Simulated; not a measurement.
# Bi2Cd2I2Se4, BLYP: a self-consistent calculation at fixed positions

Program: an electronic-structure code (development build), plane waves with its own PAW datasets. The cell matches entry 4001496 of the Crystallography Open Database, at 1.006 times its volume per atom.

## Input

Lengths are in Å, energies in eV and positions fractional. Keys for the starting density, mixing and convergence are left out.

```yaml
crystal:
  lattice:
    - [0.0, 4.200835, 0.0]
    - [6.843894, -2.100418, 0.0]
    - [0.15688, 0.0, -10.213281]
  atoms:
    - { symbol: Bi, position: [0.28679, 0.57358, 0.31286] }
    - { symbol: Bi, position: [0.71321, 0.42642, 0.68714] }
    - { symbol: Cd, position: [0.0, 0.0, 0.5] }
    - { symbol: Cd, position: [0.0, 0.0, 0.0] }
    - { symbol: I, position: [0.36088, 0.72176, 0.9234] }
    - { symbol: I, position: [0.63912, 0.27824, 0.0766] }
    - { symbol: Se, position: [0.92128, 0.84256, 0.25835] }
    - { symbol: Se, position: [0.07872, 0.15744, 0.74165] }
    - { symbol: Se, position: [0.35803, 0.71606, 0.55798] }
    - { symbol: Se, position: [0.64197, 0.28394, 0.44202] }
kpoints:
  mp_grid: { grid: [5, 3, 2], shift: [0.5, 0.5, 0.0] }
magnetization:
  spin_polarized: false
scf:
  occupations: { method: gaussian, width: 0.0428 }
  lower_state_search: "off"
hamiltonian:
  pseudopotentials: { kind: paw }
  xc: blyp
basis:
  ecutwfc: 420
```

## Result

- Free energy: -78377.0078 eV per cell, -7837.7008 eV per atom (its zero depends on the PAW datasets)
- Energy extrapolated to zero smearing: -78377.0078 eV per cell
- Valence electrons: 168
- k-points at the start of the run: 16
- Spin: not polarised

Electrons near each atom are the smooth valence density's integral over a sphere (radii in Å: Bi 1.40, Cd 1.40, I 1.40, Se 1.40). The spheres may overlap, only waves up to 11 Å⁻¹ are summed, and the values aren't ionic charges.

| Atom | Electrons |
|---|---|
| Bi 1 | 12.68 |
| Bi 2 | 12.68 |
| Cd 3 | 18.65 |
| Cd 4 | 18.62 |
| I 5 | 15.13 |
| I 6 | 15.13 |
| Se 7 | 15.02 |
| Se 8 | 15.02 |
| Se 9 | 15.02 |
| Se 10 | 15.02 |

Long-wave Fourier components of the smooth valence density, as its integral over the cell times exp(-iG·r), in electrons:

| h k l | d, Å | Re | Im |
|---|---|---|---|
| 0 0 1 | 10.213 | -12.5 | 0.00 |
| 0 1 0 | 6.843 | 18.0 | 0.00 |
| 0 1 1 | 5.726 | 19.1 | 0.00 |
| 0 1 -1 | 5.645 | -1.97 | 0.00 |
| 0 0 2 | 5.107 | 27.0 | 0.00 |
| 0 1 2 | 4.123 | 11.5 | 0.00 |
| 0 1 -2 | 4.063 | 36.0 | 0.00 |
| 1 -1 0 | 4.016 | 17.2 | 0.00 |
| 1 0 0 | 4.016 | 17.2 | 0.00 |
| 1 0 1 | 3.743 | 11.3 | 0.00 |
| 1 -1 -1 | 3.743 | 11.3 | 0.00 |
| 1 0 -1 | 3.732 | -8.50 | 0.00 |
| 1 -1 1 | 3.732 | -8.50 | 0.00 |
| 0 2 0 | 3.421 | -12.2 | 0.00 |

This state isn't known to be the ground state.
